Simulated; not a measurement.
# VPbK2Se4, BLYP: a self-consistent calculation at fixed positions

Program: an electronic-structure code (development build), plane waves with its own PAW datasets. The cell is a known structure type with other elements put in, at an estimated volume. It was generated, and needn't be a real material.

## Input

Lengths are in Å, energies in eV and positions fractional. Keys for the starting density, mixing and convergence are left out.

```yaml
crystal:
  lattice:
    - [-4.00992514, 4.00992514, 3.45406953]
    - [4.00992514, -4.00992514, 3.45406953]
    - [4.00992514, 4.00992514, -3.45406953]
  atoms:
    - { symbol: V, position: [0.5, 0.5, 0.0] }
    - { symbol: Pb, position: [0.0, 0.0, 0.0] }
    - { symbol: K, position: [0.5, 0.0, 0.5] }
    - { symbol: K, position: [0.0, 0.5, 0.5] }
    - { symbol: Se, position: [0.5641, 0.5641, 0.6556] }
    - { symbol: Se, position: [0.4359, 0.0915, 0.0] }
    - { symbol: Se, position: [0.9085, 0.9085, 0.3444] }
    - { symbol: Se, position: [0.0915, 0.4359, 0.0] }
kpoints:
  mp_grid: { grid: [4, 4, 3], shift: [0.5, 0.5, 0.5] }
magnetization:
  spin_polarized: false
scf:
  occupations: { method: fermi_dirac }
  lower_state_search: "off"
hamiltonian:
  pseudopotentials: { kind: paw }
  xc: blyp
basis:
  ecutwfc: 420
```

## Result

- Free energy: -39866.9321 eV per cell, -4983.3665 eV per atom (its zero depends on the PAW datasets)
- Energy extrapolated to zero smearing: -39866.8329 eV per cell
- Valence electrons: 109
- k-points at the start of the run: 16
- Spin: not polarised

Electrons near each atom are the smooth valence density's integral over a sphere (radii in Å: V 1.40, Pb 1.40, K 1.40, Se 1.40). The spheres may overlap, only waves up to 11 Å⁻¹ are summed, and the values aren't ionic charges.

| Atom | Electrons |
|---|---|
| V 1 | 11.93 |
| Pb 2 | 12.13 |
| K 3 | 7.83 |
| K 4 | 7.83 |
| Se 5 | 15.06 |
| Se 6 | 15.06 |
| Se 7 | 15.06 |
| Se 8 | 15.06 |

Long-wave Fourier components of the smooth valence density, as its integral over the cell times exp(-iG·r), in electrons:

| h k l | d, Å | Re | Im |
|---|---|---|---|
| 0 0 1 | 5.671 | 20.5 | 0.00 |
| 1 -1 0 | 5.671 | 20.5 | 0.00 |
| 0 1 0 | 5.234 | -2.20 | 0.00 |
| 0 1 -1 | 5.234 | -2.20 | 0.00 |
| 1 0 0 | 5.234 | -2.20 | 0.00 |
| 1 0 -1 | 5.234 | -2.20 | 0.00 |
| 1 -1 -1 | 4.010 | 3.25 | 0.00 |
| 1 -1 1 | 4.010 | 3.25 | 0.00 |
| 1 1 -1 | 3.454 | -18.1 | 0.00 |
| 1 0 -2 | 3.183 | 0.35 | -33.2 |
| 1 -2 0 | 3.183 | 0.35 | -33.2 |
| 1 -2 1 | 3.183 | 0.35 | -33.2 |
| 2 -1 0 | 3.183 | 0.35 | 33.2 |
| 2 -1 -1 | 3.183 | 0.35 | 33.2 |

This state isn't known to be the ground state.
